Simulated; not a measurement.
# RbHgN3O6, r2SCAN: a self-consistent calculation at fixed positions

Program: an electronic-structure code (development build), plane waves with its own PAW datasets. The cell is a known structure type with other elements put in, at an estimated volume, with no exact symmetry. It was generated, and needn't be a real material.

## Input

Lengths are in Å, energies in eV and positions fractional. Keys for the starting density, mixing and convergence are left out.

```yaml
crystal:
  lattice:
    - [5.45367013, 0.0161149, 0.00488117]
    - [0.0161149, 5.43615314, -0.00782896]
    - [0.00488117, -0.00782896, 5.4517046]
  atoms:
    - { symbol: Rb, position: [0.992566, 0.00311, 0.99992] }
    - { symbol: Hg, position: [0.49711, 0.501834, 0.499989] }
    - { symbol: "N", position: [0.998367, 0.498947, 0.499548] }
    - { symbol: "N", position: [0.501874, 0.997814, 0.498699] }
    - { symbol: "N", position: [0.501224, 0.50217, 0.003561] }
    - { symbol: O, position: [0.004421, 0.237443, 0.493727] }
    - { symbol: O, position: [0.005924, 0.757341, 0.504387] }
    - { symbol: O, position: [0.511087, 0.994167, 0.23968] }
    - { symbol: O, position: [0.500513, 0.003643, 0.767894] }
    - { symbol: O, position: [0.237852, 0.499218, 0.003709] }
    - { symbol: O, position: [0.76233, 0.499818, 0.000148] }
kpoints:
  mp_grid: { grid: [4, 4, 4], shift: [0.5, 0.5, 0.5] }
magnetization:
  spin_polarized: false
scf:
  occupations: { method: fermi_dirac }
  lower_state_search: "off"
hamiltonian:
  pseudopotentials: { kind: paw }
  xc: r2scan
basis:
  ecutwfc: 500
```

## Result

- Free energy: -21646.1248 eV per cell, -1967.8295 eV per atom (its zero depends on the PAW datasets)
- Energy extrapolated to zero smearing: -21645.8749 eV per cell
- Valence electrons: 80
- k-points at the start of the run: 32
- Spin: not polarised

Electrons near each atom are the smooth valence density's integral over a sphere (radii in Å: Rb 1.40, Hg 1.40, N 1.02, O 0.95). The spheres may overlap, only waves up to 11 Å⁻¹ are summed, and the values aren't ionic charges.

| Atom | Electrons |
|---|---|
| Rb 1 | 7.47 |
| Hg 2 | 18.46 |
| N 3 | 5.00 |
| N 4 | 4.91 |
| N 5 | 4.93 |
| O 6 | 5.53 |
| O 7 | 5.55 |
| O 8 | 5.55 |
| O 9 | 5.48 |
| O 10 | 5.51 |
| O 11 | 5.53 |

Long-wave Fourier components of the smooth valence density, as its integral over the cell times exp(-iG·r), in electrons:

| h k l | d, Å | Re | Im |
|---|---|---|---|
| 1 0 0 | 5.454 | -13.7 | 0.18 |
| 0 0 1 | 5.452 | -13.5 | -0.34 |
| 0 1 0 | 5.436 | -13.8 | 0.20 |
| 1 1 0 | 3.861 | 6.67 | 0.32 |
| 1 0 1 | 3.859 | 6.92 | 0.85 |
| 0 1 -1 | 3.855 | 7.07 | -0.47 |
| 1 0 -1 | 3.852 | 6.46 | 0.77 |
| 0 1 1 | 3.844 | 6.98 | -0.11 |
| 1 -1 0 | 3.839 | 6.58 | 1.28 |
| 1 1 -1 | 3.152 | -0.93 | 0.13 |
| 1 1 1 | 3.150 | -1.27 | 0.08 |
| 1 -1 1 | 3.144 | -0.03 | -0.11 |
| 1 -1 -1 | 3.134 | -1.95 | 0.04 |
| 2 0 0 | 2.727 | 31.3 | -0.33 |

This state isn't known to be the ground state.
